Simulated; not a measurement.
# LiBaOsO6, PBE +U: a self-consistent calculation at fixed positions

Program: an electronic-structure code (development build), plane waves with its own PAW datasets. The cell is a crystal's, with a point defect. It was generated, and needn't be a real material.

## Input

Lengths are in Å, energies in eV and positions fractional. Keys for the starting density, mixing and convergence are left out.

```yaml
crystal:
  lattice:
    - [-0.021406, 4.321025, 4.104213]
    - [4.120756, 0.036968, 4.04584]
    - [4.087, 4.228896, 0.070723]
  atoms:
    - { symbol: Li, position: [0.521767, 0.538939, 0.487409] }
    - { symbol: Ba, position: [0.813323, 0.73201, 0.739506] }
    - { symbol: Os, position: [0.976588, 0.027524, 0.00923] }
    - { symbol: O, position: [0.777013, 0.240405, 0.230947] }
    - { symbol: O, position: [0.193707, 0.766351, 0.253733] }
    - { symbol: O, position: [0.203494, 0.76911, 0.775505] }
    - { symbol: O, position: [0.717388, 0.223644, 0.788196] }
    - { symbol: O, position: [0.250778, 0.197991, 0.74355] }
    - { symbol: O, position: [0.829487, 0.719232, 0.185927] }
kpoints:
  mp_grid: { grid: [4, 4, 4], shift: [0.0, 0.5, 0.0] }
magnetization:
  spin_polarized: false
scf:
  occupations: { method: fermi_dirac }
hamiltonian:
  pseudopotentials: { kind: paw }
  xc: pbe
  hubbard:
    projectors: all-electron-ortho-atomic
    sites: [{ species: Os, l: d, u_eff: 0.66 }]
total_charge: 1
basis:
  ecutwfc: 420
```

## Result

- Free energy: -20943.5622 eV per cell, -2327.0625 eV per atom (its zero depends on the PAW datasets)
- Energy extrapolated to zero smearing: -20943.4206 eV per cell
- Valence electrons: 64
- k-points at the start of the run: 32
- Spin: not polarised

Electrons near each atom are the smooth valence density's integral over a sphere (radii in Å: Li 1.40, Ba 1.40, Os 1.40, O 0.95). The spheres may overlap, only waves up to 11 Å⁻¹ are summed, and the values aren't ionic charges.

| Atom | Electrons |
|---|---|
| Li 1 | 2.76 |
| Ba 2 | 7.36 |
| Os 3 | 15.65 |
| O 4 | 5.60 |
| O 5 | 5.48 |
| O 6 | 5.43 |
| O 7 | 5.42 |
| O 8 | 5.52 |
| O 9 | 5.51 |

Eigenvalues of the Hubbard occupation matrices (for one spin):

- Os 3 5d: 0.51 0.52 0.55 0.57 0.58

Long-wave Fourier components of the smooth valence density, as its integral over the cell times exp(-iG·r), in electrons:

| h k l | d, Å | Re | Im |
|---|---|---|---|
| 1 0 0 | 4.838 | 18.0 | 7.50 |
| 1 1 1 | 4.807 | 10.4 | -5.89 |
| 0 1 0 | 4.749 | 12.0 | 4.71 |
| 0 0 1 | 4.699 | 13.8 | 5.41 |
| 1 0 1 | 4.255 | 18.5 | 1.30 |
| 0 1 1 | 4.114 | 16.8 | 0.32 |
| 1 1 0 | 4.038 | 17.9 | 3.79 |
| 1 -1 0 | 2.977 | 3.97 | -5.82 |
| 2 1 1 | 2.976 | 5.61 | -5.31 |
| 1 1 2 | 2.938 | 4.12 | 1.28 |
| 1 2 1 | 2.887 | 5.29 | -5.46 |
| 0 1 -1 | 2.884 | 5.31 | -3.16 |
| 1 0 -1 | 2.877 | 5.81 | 6.21 |
| 2 0 1 | 2.576 | 6.77 | -0.96 |

This state isn't known to be the ground state.
